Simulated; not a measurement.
# Mg8I16, a composed functional: a self-consistent calculation at fixed positions

Program: an electronic-structure code (development build), plane waves with its own PAW datasets. The cell is a slab in vacuum. It was generated, and needn't be a real material.

## Input

Lengths are in Å, energies in eV and positions fractional. Keys for the starting density, mixing and convergence are left out.

```yaml
crystal:
  lattice:
    - [6.795908, 0.0, 0.0]
    - [0.002604, -4.095018, 0.0]
    - [0.0, 0.0, 44.32181507]
  atoms:
    - { symbol: Mg, position: [0.002442, 0.409188, 0.24610016] }
    - { symbol: Mg, position: [0.004279, 0.931586, 0.32618661] }
    - { symbol: Mg, position: [0.007301, 0.411826, 0.40572894] }
    - { symbol: Mg, position: [0.001051, 0.91938, 0.48605721] }
    - { symbol: Mg, position: [0.011767, 0.411646, 0.56558795] }
    - { symbol: Mg, position: [0.010463, 0.913488, 0.64647028] }
    - { symbol: Mg, position: [0.99968, 0.407202, 0.72683582] }
    - { symbol: Mg, position: [0.008982, 0.920744, 0.80822085] }
    - { symbol: I, position: [0.247596, 0.905775, 0.21897154] }
    - { symbol: I, position: [0.255876, 0.420791, 0.30015615] }
    - { symbol: I, position: [0.258195, 0.922516, 0.37874525] }
    - { symbol: I, position: [0.256315, 0.40825, 0.46025285] }
    - { symbol: I, position: [0.258415, 0.905927, 0.54043785] }
    - { symbol: I, position: [0.254414, 0.42072, 0.6207537] }
    - { symbol: I, position: [0.258071, 0.926313, 0.69945378] }
    - { symbol: I, position: [0.262729, 0.426595, 0.78094482] }
    - { symbol: I, position: [0.74283, 0.411809, 0.19177915] }
    - { symbol: I, position: [0.759562, 0.91458, 0.27256127] }
    - { symbol: I, position: [0.753189, 0.415901, 0.35302453] }
    - { symbol: I, position: [0.748658, 0.920993, 0.43208238] }
    - { symbol: I, position: [0.75617, 0.418825, 0.51269307] }
    - { symbol: I, position: [0.762295, 0.931072, 0.59354972] }
    - { symbol: I, position: [0.761901, 0.417066, 0.67437076] }
    - { symbol: I, position: [0.755671, 0.912979, 0.75349072] }
kpoints:
  mp_grid: { grid: [3, 5, 1], shift: [0.0, 0.5, 0.0] }
magnetization:
  spin_polarized: false
scf:
  occupations: { method: fermi_dirac, width: 0.0588 }
  lower_state_search: "off"
hamiltonian:
  pseudopotentials: { kind: paw }
  xc: { exchange: pbe, correlation: pbe }
efield:
  axis: 3
  dipole_correction: true
basis:
  ecutwfc: 420
```

## Result

- Free energy: -135618.2997 eV per cell, -5650.7625 eV per atom (its zero depends on the PAW datasets)
- Energy extrapolated to zero smearing: -135618.2595 eV per cell
- Valence electrons: 352
- k-points at the start of the run: 8
- Spin: not polarised

Electrons near each atom are the smooth valence density's integral over a sphere (radii in Å: Mg 1.40, I 1.40). The spheres may overlap, only waves up to 11 Å⁻¹ are summed, and the values aren't ionic charges.

| Atom | Electrons |
|---|---|
| Mg 1 | 8.82 |
| Mg 2 | 8.83 |
| Mg 3 | 8.80 |
| Mg 4 | 8.81 |
| Mg 5 | 8.83 |
| Mg 6 | 8.85 |
| Mg 7 | 8.82 |
| Mg 8 | 8.68 |
| I 9 | 15.06 |
| I 10 | 15.14 |
| I 11 | 15.14 |
| I 12 | 15.14 |
| I 13 | 15.15 |
| I 14 | 15.15 |
| I 15 | 15.14 |
| I 16 | 15.12 |
| I 17 | 14.95 |
| I 18 | 15.14 |
| I 19 | 15.14 |
| I 20 | 15.14 |
| I 21 | 15.15 |
| I 22 | 15.15 |
| I 23 | 15.15 |
| I 24 | 15.13 |

Long-wave Fourier components of the smooth valence density, as its integral over the cell times exp(-iG·r), in electrons:

| h k l | d, Å | Re | Im |
|---|---|---|---|
| 0 0 1 | 44.322 | -157 | -4.53 |
| 0 0 2 | 22.161 | -67.6 | -3.59 |
| 0 0 3 | 14.774 | 14.2 | 0.87 |
| 0 0 4 | 11.081 | 40.7 | 5.07 |
| 0 0 5 | 8.864 | 20.2 | 3.70 |
| 0 0 6 | 7.387 | -10.6 | -3.50 |
| 1 0 0 | 6.796 | 70.9 | -2.67 |
| 1 0 1 | 6.717 | -22.3 | 7.81 |
| 1 0 -1 | 6.717 | -41.9 | -3.37 |
| 1 0 2 | 6.497 | -6.04 | 4.54 |
| 1 0 -2 | 6.497 | -20.8 | -1.66 |
| 0 0 7 | 6.332 | -24.9 | -5.02 |
| 1 0 3 | 6.174 | 3.27 | 0.08 |
| 1 0 -3 | 6.174 | 5.26 | -2.18 |

This state isn't known to be the ground state.
